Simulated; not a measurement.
# S8Mg2Sc4, r2SCAN: a self-consistent calculation at fixed positions

Program: an electronic-structure code (development build), plane waves with its own PAW datasets. The cell is a known structure type with other elements put in, at an estimated volume, with no exact symmetry. It was generated, and needn't be a real material.

## Input

Lengths are in Å, energies in eV and positions fractional. Keys for the starting density, mixing and convergence are left out.

```yaml
crystal:
  lattice:
    - [0.01945435, 5.54111162, 5.39286565]
    - [5.61722092, 0.09954228, 5.31277872]
    - [5.67232331, 5.51612608, 0.04443989]
  atoms:
    - { symbol: S, position: [0.387723, 0.377827, 0.385485] }
    - { symbol: S, position: [0.395888, 0.86622, 0.872163] }
    - { symbol: S, position: [0.375046, 0.381295, 0.856054] }
    - { symbol: S, position: [0.869805, 0.397098, 0.870375] }
    - { symbol: S, position: [0.855984, 0.377976, 0.382922] }
    - { symbol: S, position: [0.86916, 0.871644, 0.873192] }
    - { symbol: S, position: [0.389548, 0.854197, 0.380379] }
    - { symbol: S, position: [0.87518, 0.864613, 0.391478] }
    - { symbol: Mg, position: [0.984643, 0.017364, 0.996592] }
    - { symbol: Mg, position: [0.262564, 0.242861, 0.247518] }
    - { symbol: Sc, position: [0.625736, 0.624745, 0.620523] }
    - { symbol: Sc, position: [0.131985, 0.625495, 0.625922] }
    - { symbol: Sc, position: [0.623409, 0.629234, 0.118185] }
    - { symbol: Sc, position: [0.615842, 0.113419, 0.636341] }
kpoints:
  mp_grid: { grid: [3, 3, 3], shift: [0.0, 0.5, 0.0] }
magnetization:
  spin_polarized: false
scf:
  occupations: { method: fermi_dirac, width: 0.053 }
  lower_state_search: "off"
hamiltonian:
  pseudopotentials: { kind: paw }
  xc: r2scan
basis:
  ecutwfc: 500
```

## Result

- Free energy: -19689.7342 eV per cell, -1406.4096 eV per atom (its zero depends on the PAW datasets)
- Energy extrapolated to zero smearing: -19689.7342 eV per cell
- Valence electrons: 112
- k-points at the start of the run: 14
- Spin: not polarised

Electrons near each atom are the smooth valence density's integral over a sphere (radii in Å: S 1.32, Mg 1.40, Sc 1.40). The spheres may overlap, only waves up to 11 Å⁻¹ are summed, and the values aren't ionic charges.

| Atom | Electrons |
|---|---|
| S 1 | 5.40 |
| S 2 | 5.42 |
| S 3 | 5.41 |
| S 4 | 5.42 |
| S 5 | 5.35 |
| S 6 | 5.39 |
| S 7 | 5.43 |
| S 8 | 5.38 |
| Mg 9 | 8.96 |
| Mg 10 | 8.91 |
| Sc 11 | 9.33 |
| Sc 12 | 9.34 |
| Sc 13 | 9.36 |
| Sc 14 | 9.37 |

Long-wave Fourier components of the smooth valence density, as the integral over the cell of the density times exp(-iG·r), in electrons:

| h k l | d, Å | Re | Im |
|---|---|---|---|
| 1 1 1 | 6.388 | -6.05 | -6.12 |
| 1 0 0 | 6.360 | -7.37 | 6.27 |
| 0 0 1 | 6.315 | -5.05 | 6.52 |
| 0 1 0 | 6.233 | -4.98 | 5.63 |
| 0 1 1 | 5.635 | 0.39 | -1.21 |
| 1 0 1 | 5.477 | 0.66 | 1.49 |
| 1 1 0 | 5.330 | -1.03 | 0.12 |
| 1 1 2 | 3.954 | 15.7 | -1.35 |
| 1 -1 0 | 3.901 | 15.4 | 1.39 |
| 1 0 -1 | 3.885 | 15.5 | 0.95 |
| 2 1 1 | 3.865 | 15.6 | 2.04 |
| 1 2 1 | 3.859 | 15.6 | -1.18 |
| 0 1 -1 | 3.776 | 15.5 | -1.06 |
| 1 2 2 | 3.385 | 17.9 | -16.1 |

This state isn't known to be the ground state.
